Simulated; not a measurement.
# SiCs2F6, PBE: a self-consistent calculation at fixed positions

Program: an electronic-structure code (development build), plane waves with its own PAW datasets. The cell is strained, with displaced atoms. It was generated, and needn't be a real material.

## Input

Lengths are in Å, energies in eV and positions fractional. Keys for the starting density, mixing and convergence are left out.

```yaml
crystal:
  lattice:
    - [-0.006505, 4.565652, 4.45477]
    - [4.417476, 0.033083, 4.415182]
    - [4.435688, 4.544276, 0.014871]
  atoms:
    - { symbol: Si, position: [0.985366, 0.968353, 0.03061] }
    - { symbol: Cs, position: [0.230798, 0.244018, 0.248112] }
    - { symbol: Cs, position: [0.757129, 0.741697, 0.766773] }
    - { symbol: F, position: [0.819401, 0.209414, 0.19548] }
    - { symbol: F, position: [0.212384, 0.807733, 0.209146] }
    - { symbol: F, position: [0.213343, 0.780646, 0.812221] }
    - { symbol: F, position: [0.788793, 0.185878, 0.801383] }
    - { symbol: F, position: [0.201306, 0.224396, 0.774194] }
    - { symbol: F, position: [0.778436, 0.786034, 0.189645] }
kpoints:
  mp_grid: { grid: [4, 4, 4], shift: [0.5, 0.5, 0.0] }
magnetization:
  spin_polarized: false
scf:
  occupations: { method: fermi_dirac }
  lower_state_search: "off"
hamiltonian:
  pseudopotentials: { kind: paw }
  xc: pbe
basis:
  ecutwfc: 420
```

## Result

- Free energy: -16837.2555 eV per cell, -1870.8062 eV per atom (its zero depends on the PAW datasets)
- Energy extrapolated to zero smearing: -16837.2555 eV per cell
- Valence electrons: 64
- k-points at the start of the run: 32
- Spin: not polarised

Electrons near each atom are the smooth valence density's integral over a sphere (radii in Å: Si 1.40, Cs 1.40, F 0.96). The spheres may overlap, only waves up to 11 Å⁻¹ are summed, and the values aren't ionic charges.

| Atom | Electrons |
|---|---|
| Si 1 | 4.86 |
| Cs 2 | 6.70 |
| Cs 3 | 6.70 |
| F 4 | 6.71 |
| F 5 | 6.69 |
| F 6 | 6.71 |
| F 7 | 6.68 |
| F 8 | 6.66 |
| F 9 | 6.73 |

Long-wave Fourier components of the smooth valence density, as its integral over the cell times exp(-iG·r), in electrons:

| h k l | d, Å | Re | Im |
|---|---|---|---|
| 1 0 0 | 5.181 | 13.6 | -0.12 |
| 1 1 1 | 5.170 | 8.00 | 0.03 |
| 0 0 1 | 5.148 | 14.6 | -0.10 |
| 0 1 0 | 5.120 | 12.3 | 0.35 |
| 1 0 1 | 4.538 | 5.44 | 0.97 |
| 0 1 1 | 4.430 | 6.10 | 0.83 |
| 1 1 0 | 4.427 | 4.93 | -1.41 |
| 2 1 1 | 3.188 | -2.11 | -3.49 |
| 1 1 2 | 3.174 | -0.93 | 4.35 |
| 1 -1 0 | 3.166 | 0.16 | 2.45 |
| 0 1 -1 | 3.150 | -0.24 | 2.55 |
| 1 0 -1 | 3.140 | 0.29 | 2.28 |
| 1 2 1 | 3.123 | -2.16 | 0.28 |
| 2 1 2 | 2.734 | -0.29 | 0.20 |

This state isn't known to be the ground state.
